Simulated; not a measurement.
# B2Y, r2SCAN: a self-consistent calculation at fixed positions

Program: an electronic-structure code (development build), plane waves with its own PAW datasets. The cell is disordered. It was generated, and needn't be a real material.

## Input

Lengths are in Å, energies in eV and positions fractional. Keys for the starting density, mixing and convergence are left out.

```yaml
crystal:
  lattice:
    - [3.059898, 0.243713, -0.744077]
    - [0.222315, 3.79301, 0.068497]
    - [0.195232, 0.160676, 3.394096]
  atoms:
    - { symbol: B, position: [0.451278, 0.059171, 0.576399] }
    - { symbol: B, position: [0.924534, 0.903733, 0.366738] }
    - { symbol: "Y", position: [0.416082, 0.53469, 0.026467] }
kpoints:
  mp_grid: { grid: [6, 5, 5], shift: [0.0, 0.0, 0.5] }
magnetization:
  spin_polarized: false
scf:
  occupations: { method: fermi_dirac }
  lower_state_search: "off"
hamiltonian:
  pseudopotentials: { kind: paw }
  xc: r2scan
basis:
  ecutwfc: 500
```

## Result

- Free energy: -4171.9003 eV per cell, -1390.6334 eV per atom (its zero depends on the PAW datasets)
- Energy extrapolated to zero smearing: -4171.8733 eV per cell
- Valence electrons: 17
- k-points at the start of the run: 76
- Spin: not polarised

Electrons near each atom are the smooth valence density's integral over a sphere (radii in Å: B 1.15, Y 1.40). The spheres may overlap, only waves up to 11 Å⁻¹ are summed, and the values aren't ionic charges.

| Atom | Electrons |
|---|---|
| B 1 | 2.91 |
| B 2 | 2.87 |
| Y 3 | 9.21 |

Long-wave Fourier components of the smooth valence density, as the integral over the cell of the density times exp(-iG·r), in electrons:

| h k l | d, Å | Re | Im |
|---|---|---|---|
| 0 1 0 | 3.752 | -3.15 | 1.85 |
| 0 0 1 | 3.336 | 3.24 | -1.47 |
| 1 0 0 | 3.077 | -4.90 | -2.55 |
| 0 1 1 | 2.617 | -4.81 | 1.50 |
| 1 1 0 | 2.567 | 3.58 | 2.41 |
| 1 0 -1 | 2.507 | -3.51 | -1.63 |
| 0 1 -1 | 2.385 | -5.59 | 0.31 |
| 1 -1 0 | 2.227 | 2.70 | 1.78 |
| 1 1 -1 | 2.131 | 2.81 | 1.54 |
| 1 0 1 | 2.077 | -2.47 | -1.72 |
| 1 -1 -1 | 2.040 | 1.85 | 3.14 |
| 1 1 1 | 1.950 | 3.22 | -0.11 |
| 0 2 0 | 1.876 | 2.47 | -0.95 |
| 1 2 0 | 1.715 | -2.12 | 0.04 |

This state isn't known to be the ground state.
